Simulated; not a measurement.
# Os4Te8, r2SCAN: a self-consistent calculation at fixed positions

Program: an electronic-structure code (development build), plane waves with its own PAW datasets. The cell is strained, with displaced atoms. It was generated, and needn't be a real material.

## Input

Lengths are in Å, energies in eV and positions fractional. Keys for the starting density, mixing and convergence are left out.

```yaml
crystal:
  lattice:
    - [6.317047, -0.02961, 0.02487]
    - [-0.02961, 6.30551, -0.009548]
    - [0.02487, -0.009548, 6.330083]
  atoms:
    - { symbol: Os, position: [0.98728, 0.983605, 0.999635] }
    - { symbol: Os, position: [0.476635, 0.981256, 0.480897] }
    - { symbol: Os, position: [0.566871, 0.498519, 0.009592] }
    - { symbol: Os, position: [0.020856, 0.474005, 0.490041] }
    - { symbol: Te, position: [0.37993, 0.404323, 0.363911] }
    - { symbol: Te, position: [0.132871, 0.624038, 0.881507] }
    - { symbol: Te, position: [0.895219, 0.148547, 0.625914] }
    - { symbol: Te, position: [0.609194, 0.888607, 0.153898] }
    - { symbol: Te, position: [0.574817, 0.581376, 0.586074] }
    - { symbol: Te, position: [0.905568, 0.375452, 0.139593] }
    - { symbol: Te, position: [0.111438, 0.865753, 0.371258] }
    - { symbol: Te, position: [0.363364, 0.127523, 0.901741] }
kpoints:
  mp_grid: { grid: [3, 3, 3], shift: [0.0, 0.0, 0.0] }
magnetization:
  spin_polarized: false
scf:
  occupations: { method: fermi_dirac, width: 0.0608 }
  lower_state_search: "off"
hamiltonian:
  pseudopotentials: { kind: paw }
  xc: r2scan
basis:
  ecutwfc: 500
```

## Result

- Free energy: -101541.7270 eV per cell, -8461.8106 eV per atom (its zero depends on the PAW datasets)
- Energy extrapolated to zero smearing: -101541.7231 eV per cell
- Valence electrons: 192
- k-points at the start of the run: 14
- Spin: not polarised

Electrons near each atom are the smooth valence density's integral over a sphere (radii in Å: Os 1.40, Te 1.40). The spheres may overlap, only waves up to 11 Å⁻¹ are summed, and the values aren't ionic charges.

| Atom | Electrons |
|---|---|
| Os 1 | 15.15 |
| Os 2 | 15.16 |
| Os 3 | 15.09 |
| Os 4 | 15.45 |
| Te 5 | 14.81 |
| Te 6 | 14.30 |
| Te 7 | 14.40 |
| Te 8 | 14.54 |
| Te 9 | 14.64 |
| Te 10 | 14.56 |
| Te 11 | 14.40 |
| Te 12 | 14.28 |

Long-wave Fourier components of the smooth valence density, as its integral over the cell times exp(-iG·r), in electrons:

| h k l | d, Å | Re | Im |
|---|---|---|---|
| 0 0 1 | 6.330 | -1.91 | -11.5 |
| 1 0 0 | 6.317 | 1.34 | -4.88 |
| 0 1 0 | 6.305 | -5.36 | -2.19 |
| 1 0 1 | 4.489 | 6.43 | 8.53 |
| 1 -1 0 | 4.484 | -1.59 | 2.93 |
| 0 1 -1 | 4.474 | 0.82 | 0.39 |
| 0 1 1 | 4.461 | 9.66 | -0.62 |
| 1 0 -1 | 4.454 | 0.57 | 1.39 |
| 1 1 0 | 4.442 | 6.09 | -6.77 |
| 1 -1 1 | 3.672 | 12.0 | -8.78 |
| 1 -1 -1 | 3.646 | 8.94 | -11.9 |
| 1 1 1 | 3.642 | 4.32 | 10.1 |
| 1 1 -1 | 3.630 | 4.62 | -3.73 |
| 0 0 2 | 3.165 | 39.8 | 3.75 |

This state isn't known to be the ground state.
